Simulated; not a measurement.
# CuO2H2, PBE0: a self-consistent calculation at fixed positions

Program: an electronic-structure code (development build), plane waves with its own PAW datasets. The cell is a known structure type with other elements put in, at an estimated volume. It was generated, and needn't be a real material.

## Input

Lengths are in Å, energies in eV and positions fractional. Keys for the starting density, mixing and convergence are left out.

```yaml
crystal:
  lattice:
    - [1.600053, 2.77137, 0.0]
    - [-1.600053, 2.77137, 0.0]
    - [0.0, 0.0, 4.411222]
  atoms:
    - { symbol: Cu, position: [0.0, 0.0, 0.0], spin: 1.0 }
    - { symbol: O, position: [0.3333, 0.3334, 0.226] }
    - { symbol: O, position: [0.6667, 0.6666, 0.774] }
    - { symbol: H, position: [0.3333, 0.3334, 0.446] }
    - { symbol: H, position: [0.6667, 0.6666, 0.554] }
kpoints:
  mp_grid: { grid: [4, 4, 2], shift: [0, 0, 0] }
magnetization:
  spin_polarized: true
scf:
  occupations: { method: gaussian, width: 0.0171 }
  lower_state_search: full
hamiltonian:
  pseudopotentials: { kind: paw }
  xc: pbe0
basis:
  ecutwfc: 420
```

## Result

The hybrid ran on the mesh above. Its free energy and density were then corrected to a 6×6×4 mesh, by adding the change that a PBE run showed between the two meshes.

- Free energy: -7789.5907 eV per cell, -1557.9181 eV per atom (its zero depends on the PAW datasets)
- Valence electrons: 33
- Spin: collinear
- Total spin moment of the cell: about 1.0 μB

Electrons near each atom are the smooth valence density's integral over a sphere (radii in Å: Cu 1.40, O 0.95, H 0.66). The spheres may overlap, only waves up to 11 Å⁻¹ are summed, and the values aren't ionic charges. The spin moments are the program's own, from other spheres that don't overlap.

| Atom | Electrons | Spin moment, μB |
|---|---|---|
| Cu 1 | 18.63 | 0.82 |
| O 2 | 5.89 | 0.04 |
| O 3 | 5.89 | 0.04 |
| H 4 | 1.05 | 0.00 |
| H 5 | 1.05 | 0.00 |

Long-wave Fourier components of the smooth valence density, as its integral over the cell times exp(-iG·r), in electrons:

| h k l | d, Å | Re | Im |
|---|---|---|---|
| 0 0 1 | 4.411 | 16.7 | 0.00 |
| 0 1 0 | 2.771 | 9.15 | 0.00 |
| 1 0 0 | 2.771 | 9.16 | 0.00 |
| 1 1 0 | 2.771 | 9.16 | 0.00 |
| 0 1 1 | 2.347 | 5.95 | 0.00 |
| 0 1 -1 | 2.347 | 19.1 | 0.00 |
| 1 0 1 | 2.347 | 5.95 | 0.00 |
| 1 0 -1 | 2.347 | 19.1 | 0.00 |
| 1 1 1 | 2.347 | 19.1 | 0.00 |
| 1 1 -1 | 2.347 | 5.95 | 0.00 |
| 0 0 2 | 2.206 | 6.05 | 0.00 |
| 0 1 2 | 1.726 | 11.3 | 0.00 |
| 0 1 -2 | 1.726 | 13.0 | 0.00 |
| 1 0 2 | 1.726 | 11.3 | 0.00 |

This state isn't known to be the ground state.
